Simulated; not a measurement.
# Cu4Y2, a composed functional: a self-consistent calculation at fixed positions

Program: an electronic-structure code (development build), plane waves with its own PAW datasets. The cell matches entry 2310298 of the Crystallography Open Database, at 1.016 times its volume per atom.

## Input

Lengths are in Å, energies in eV and positions fractional. Keys for the starting density, mixing and convergence are left out.

```yaml
crystal:
  lattice:
    - [-2.16572216, 3.46425056, 3.67137162]
    - [2.16572216, -3.46425056, 3.67137162]
    - [2.16572216, 3.46425056, -3.67137162]
  atoms:
    - { symbol: Cu, position: [0.214, 0.162, 0.052], spin: 1.0 }
    - { symbol: Cu, position: [0.61, 0.162, 0.448], spin: 1.0 }
    - { symbol: Cu, position: [0.786, 0.838, 0.948], spin: 1.0 }
    - { symbol: Cu, position: [0.39, 0.838, 0.552], spin: 1.0 }
    - { symbol: "Y", position: [0.796, 0.546, 0.25] }
    - { symbol: "Y", position: [0.204, 0.454, 0.75] }
kpoints:
  mp_grid: { grid: [2, 3, 3], shift: [0, 0, 0] }
magnetization:
  spin_polarized: true
scf:
  occupations: { method: fermi_dirac, width: 0.1178 }
hamiltonian:
  pseudopotentials: { kind: paw }
  xc:
    exchange: hjs_pbesol
    correlation: pbesol
    exx: { coeff: 0.244, omega: 0.212 }
basis:
  ecutwfc: 420
```

## Result

The hybrid ran on the mesh above. Its free energy and density were then corrected to a 4×5×5 mesh, by adding the change that a PBEsol run showed between the two meshes.

- Free energy: -34017.3121 eV per cell, -5669.5520 eV per atom (its zero depends on the PAW datasets)
- Valence electrons: 98
- k-points at the start of the run: 10
- Spin: collinear, with every site's spin moment under 0.01 μB

Electrons near each atom are the smooth valence density's integral over a sphere (radii in Å: Cu 1.40, Y 1.40). The spheres may overlap, only waves up to 11 Å⁻¹ are summed, and the values aren't ionic charges.

| Atom | Electrons |
|---|---|
| Cu 1 | 18.68 |
| Cu 2 | 18.68 |
| Cu 3 | 18.68 |
| Cu 4 | 18.68 |
| Y 5 | 8.82 |
| Y 6 | 8.82 |

Long-wave Fourier components of the smooth valence density, as its integral over the cell times exp(-iG·r), in electrons:

| h k l | d, Å | Re | Im |
|---|---|---|---|
| 0 1 -1 | 5.039 | 14.2 | 0.00 |
| 1 0 0 | 5.039 | -14.2 | 0.00 |
| 0 1 0 | 3.731 | 21.0 | 0.00 |
| 1 0 -1 | 3.731 | 21.0 | 0.00 |
| 1 1 -1 | 3.671 | -17.7 | 0.00 |
| 1 -1 1 | 3.464 | 37.3 | 0.00 |
| 0 2 -1 | 2.597 | 20.2 | 0.00 |
| 1 1 0 | 2.597 | -20.2 | 0.00 |
| 1 1 -2 | 2.597 | 20.2 | 0.00 |
| 2 0 -1 | 2.597 | -20.2 | 0.00 |
| 0 1 -2 | 2.539 | 30.4 | 0.00 |
| 1 0 1 | 2.539 | 30.4 | 0.00 |
| 1 -2 1 | 2.539 | 30.4 | 0.00 |
| 2 -1 0 | 2.539 | 30.4 | 0.00 |

This state isn't known to be the ground state.
